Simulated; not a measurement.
# Cs2Y2Cd2Se6, PBE: a self-consistent calculation at fixed positions

Program: an electronic-structure code (development build), plane waves with its own PAW datasets. The cell is strained, with displaced atoms. It was generated, and needn't be a real material.

## Input

Lengths are in Å, energies in eV and positions fractional. Keys for the starting density, mixing and convergence are left out.

```yaml
crystal:
  lattice:
    - [4.368401, 0.005764, 0.099544]
    - [2.173444, -7.955525, -0.001079]
    - [-0.259837, -0.071131, -11.420896]
  atoms:
    - { symbol: Cs, position: [0.733331, 0.507964, 0.751357] }
    - { symbol: Cs, position: [0.25442, 0.48277, 0.244638] }
    - { symbol: "Y", position: [0.000653, 0.008403, 0.99164] }
    - { symbol: "Y", position: [0.981452, 0.004503, 0.493256] }
    - { symbol: Cd, position: [0.464895, 0.058993, 0.74812] }
    - { symbol: Cd, position: [0.557208, 0.915354, 0.268346] }
    - { symbol: Se, position: [0.361987, 0.237569, 0.956005] }
    - { symbol: Se, position: [0.632706, 0.755508, 0.45313] }
    - { symbol: Se, position: [0.615708, 0.751878, 0.035511] }
    - { symbol: Se, position: [0.411583, 0.254543, 0.550953] }
    - { symbol: Se, position: [0.108505, 0.87455, 0.74557] }
    - { symbol: Se, position: [0.99018, 0.110524, 0.256839] }
kpoints:
  mp_grid: { grid: [4, 3, 2], shift: [0.5, 0.5, 0.5] }
magnetization:
  spin_polarized: false
scf:
  occupations: { method: fermi_dirac, width: 0.113 }
  lower_state_search: "off"
hamiltonian:
  pseudopotentials: { kind: paw }
  xc: pbe
basis:
  ecutwfc: 420
```

## Result

- Free energy: -68377.9097 eV per cell, -5698.1591 eV per atom (its zero depends on the PAW datasets)
- Energy extrapolated to zero smearing: -68377.9097 eV per cell
- Valence electrons: 176
- k-points at the start of the run: 12
- Spin: not polarised

Electrons near each atom are the smooth valence density's integral over a sphere (radii in Å: Cs 1.40, Y 1.40, Cd 1.40, Se 1.40). The spheres may overlap, only waves up to 11 Å⁻¹ are summed, and the values aren't ionic charges.

| Atom | Electrons |
|---|---|
| Cs 1 | 6.68 |
| Cs 2 | 6.68 |
| Y 3 | 8.70 |
| Y 4 | 8.72 |
| Cd 5 | 18.78 |
| Cd 6 | 18.81 |
| Se 7 | 15.03 |
| Se 8 | 15.08 |
| Se 9 | 14.95 |
| Se 10 | 14.99 |
| Se 11 | 15.11 |
| Se 12 | 15.09 |

Long-wave Fourier components of the smooth valence density, as its integral over the cell times exp(-iG·r), in electrons:

| h k l | d, Å | Re | Im |
|---|---|---|---|
| 0 0 1 | 11.411 | -2.70 | 1.43 |
| 0 1 0 | 7.958 | 61.3 | 2.61 |
| 0 1 1 | 6.566 | 9.12 | -0.41 |
| 0 1 -1 | 6.489 | -12.9 | -1.38 |
| 0 0 2 | 5.706 | -10.4 | 6.04 |
| 0 1 2 | 4.665 | -25.7 | 3.69 |
| 0 1 -2 | 4.610 | -18.9 | -8.21 |
| 1 0 0 | 4.212 | -32.2 | -3.00 |
| 1 1 0 | 4.207 | -30.1 | -5.60 |
| 1 0 -1 | 4.013 | -15.6 | -0.22 |
| 1 1 -1 | 4.000 | 12.8 | -7.79 |
| 0 2 0 | 3.979 | -6.82 | 2.68 |
| 1 1 1 | 3.897 | -16.3 | -2.08 |
| 1 0 1 | 3.892 | 20.1 | -9.90 |

This state isn't known to be the ground state.
